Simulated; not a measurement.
# Cr2Sb2, a composed functional: a self-consistent calculation at fixed positions

Program: an electronic-structure code (development build), plane waves with its own PAW datasets. The cell matches entry 9008889 of the Crystallography Open Database, at 1.035 times its volume per atom.

## Input

Lengths are in Å, energies in eV and positions fractional. Keys for the starting density, mixing and convergence are left out.

```yaml
crystal:
  lattice:
    - [2.07768, 3.598645, 0.0]
    - [-2.07768, 3.598645, 0.0]
    - [0.0, 0.0, 5.502717]
  atoms:
    - { symbol: Cr, position: [0.0, 0.0, 0.0], spin: 3.0 }
    - { symbol: Cr, position: [0.0, 0.0, 0.5], spin: -3.0 }
    - { symbol: Sb, position: [0.33333, 0.33334, 0.25] }
    - { symbol: Sb, position: [0.66666, 0.66667, 0.75] }
kpoints:
  mp_grid: { grid: [3, 3, 2], shift: [0, 0, 0] }
magnetization:
  spin_polarized: true
scf:
  occupations: { method: fermi_dirac }
hamiltonian:
  pseudopotentials: { kind: paw }
  xc: { exchange: pbesol, correlation: pbesol, exx: { coeff: 0.056 } }
basis:
  ecutwfc: 420
```

## Result

The hybrid ran on the mesh above. Its free energy and density were then corrected to a 5×5×3 mesh, by adding the change that a PBEsol run showed between the two meshes.

- Free energy: -19528.6776 eV per cell, -4882.1694 eV per atom (its zero depends on the PAW datasets)
- Valence electrons: 58
- k-points at the start of the run: 6
- Spin: collinear
- Total spin moment of the cell: about 0.0 μB

Electrons near each atom are the smooth valence density's integral over a sphere (radii in Å: Cr 1.40, Sb 1.40). The spheres may overlap, only waves up to 11 Å⁻¹ are summed, and the values aren't ionic charges. The spin moments are the program's own, from other spheres that don't overlap.

| Atom | Electrons | Spin moment, μB |
|---|---|---|
| Cr 1 | 13.29 | 3.04 |
| Cr 2 | 13.29 | -3.04 |
| Sb 3 | 13.24 | 0.00 |
| Sb 4 | 13.24 | 0.00 |

Long-wave Fourier components of the smooth valence density, as its integral over the cell times exp(-iG·r), in electrons:

| h k l | d, Å | Re | Im |
|---|---|---|---|
| 0 1 0 | 3.599 | 10.7 | 0.00 |
| 1 0 0 | 3.599 | 10.7 | 0.00 |
| 1 1 0 | 3.599 | 10.7 | 0.00 |
| 0 1 1 | 3.012 | -15.4 | 0.00 |
| 0 1 -1 | 3.012 | 15.4 | 0.00 |
| 1 0 1 | 3.012 | -15.4 | 0.00 |
| 1 0 -1 | 3.012 | 15.4 | 0.00 |
| 1 1 1 | 3.012 | 15.4 | 0.00 |
| 1 1 -1 | 3.012 | -15.4 | 0.00 |
| 0 0 2 | 2.751 | 1.06 | 0.00 |
| 0 1 2 | 2.186 | 20.9 | 0.00 |
| 0 1 -2 | 2.186 | 20.9 | 0.00 |
| 1 0 2 | 2.186 | 20.9 | 0.00 |
| 1 0 -2 | 2.186 | 20.9 | 0.00 |

This state isn't known to be the ground state.
